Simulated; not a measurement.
# As2Tl2Ca, PBE: a self-consistent calculation at fixed positions

Program: an electronic-structure code (development build), plane waves with its own PAW datasets. The cell is a known structure type with other elements put in, at an estimated volume. It was generated, and needn't be a real material.

## Input

Lengths are in Å, energies in eV and positions fractional. Keys for the starting density, mixing and convergence are left out.

```yaml
crystal:
  lattice:
    - [4.505977, 0.0, 0.0]
    - [-2.252988, 3.902293, 0.0]
    - [0.0, 0.0, 7.37211]
  atoms:
    - { symbol: As, position: [0.3333, 0.6667, 0.2382] }
    - { symbol: As, position: [0.6667, 0.3333, 0.7618] }
    - { symbol: Tl, position: [0.3333, 0.6667, 0.6331] }
    - { symbol: Tl, position: [0.6667, 0.3333, 0.3669] }
    - { symbol: Ca, position: [0.0, 0.0, 0.0] }
kpoints:
  mp_grid: { grid: [5, 5, 3], shift: [0.0, 0.0, 0.5] }
magnetization:
  spin_polarized: false
scf:
  occupations: { method: gaussian, width: 0.0493 }
  lower_state_search: "off"
hamiltonian:
  pseudopotentials: { kind: paw }
  xc: pbe
basis:
  ecutwfc: 420
```

## Result

- Free energy: -34418.2548 eV per cell, -6883.6510 eV per atom (its zero depends on the PAW datasets)
- Energy extrapolated to zero smearing: -34418.2530 eV per cell
- Valence electrons: 66
- k-points at the start of the run: 24
- Spin: not polarised

Electrons near each atom are the smooth valence density's integral over a sphere (radii in Å: As 1.40, Tl 1.40, Ca 1.40). The spheres may overlap, only waves up to 11 Å⁻¹ are summed, and the values aren't ionic charges.

| Atom | Electrons |
|---|---|
| As 1 | 14.06 |
| As 2 | 14.06 |
| Tl 3 | 11.39 |
| Tl 4 | 11.39 |
| Ca 5 | 8.40 |

Long-wave Fourier components of the smooth valence density, as its integral over the cell times exp(-iG·r), in electrons:

| h k l | d, Å | Re | Im |
|---|---|---|---|
| 0 0 1 | 7.372 | -4.60 | 0.00 |
| 0 1 0 | 3.902 | -13.7 | 0.00 |
| 1 0 0 | 3.902 | -13.7 | 0.00 |
| 1 -1 0 | 3.902 | -13.7 | 0.00 |
| 0 0 2 | 3.686 | -17.7 | 0.00 |
| 0 1 1 | 3.449 | 19.5 | 0.00 |
| 0 1 -1 | 3.449 | 1.89 | 0.00 |
| 1 0 1 | 3.449 | 1.89 | 0.00 |
| 1 0 -1 | 3.449 | 19.5 | 0.00 |
| 1 -1 1 | 3.449 | 19.5 | 0.00 |
| 1 -1 -1 | 3.449 | 1.90 | 0.00 |
| 0 1 2 | 2.680 | 27.6 | 0.00 |
| 0 1 -2 | 2.680 | 1.98 | 0.00 |
| 1 0 2 | 2.680 | 1.98 | 0.00 |

This state isn't known to be the ground state.
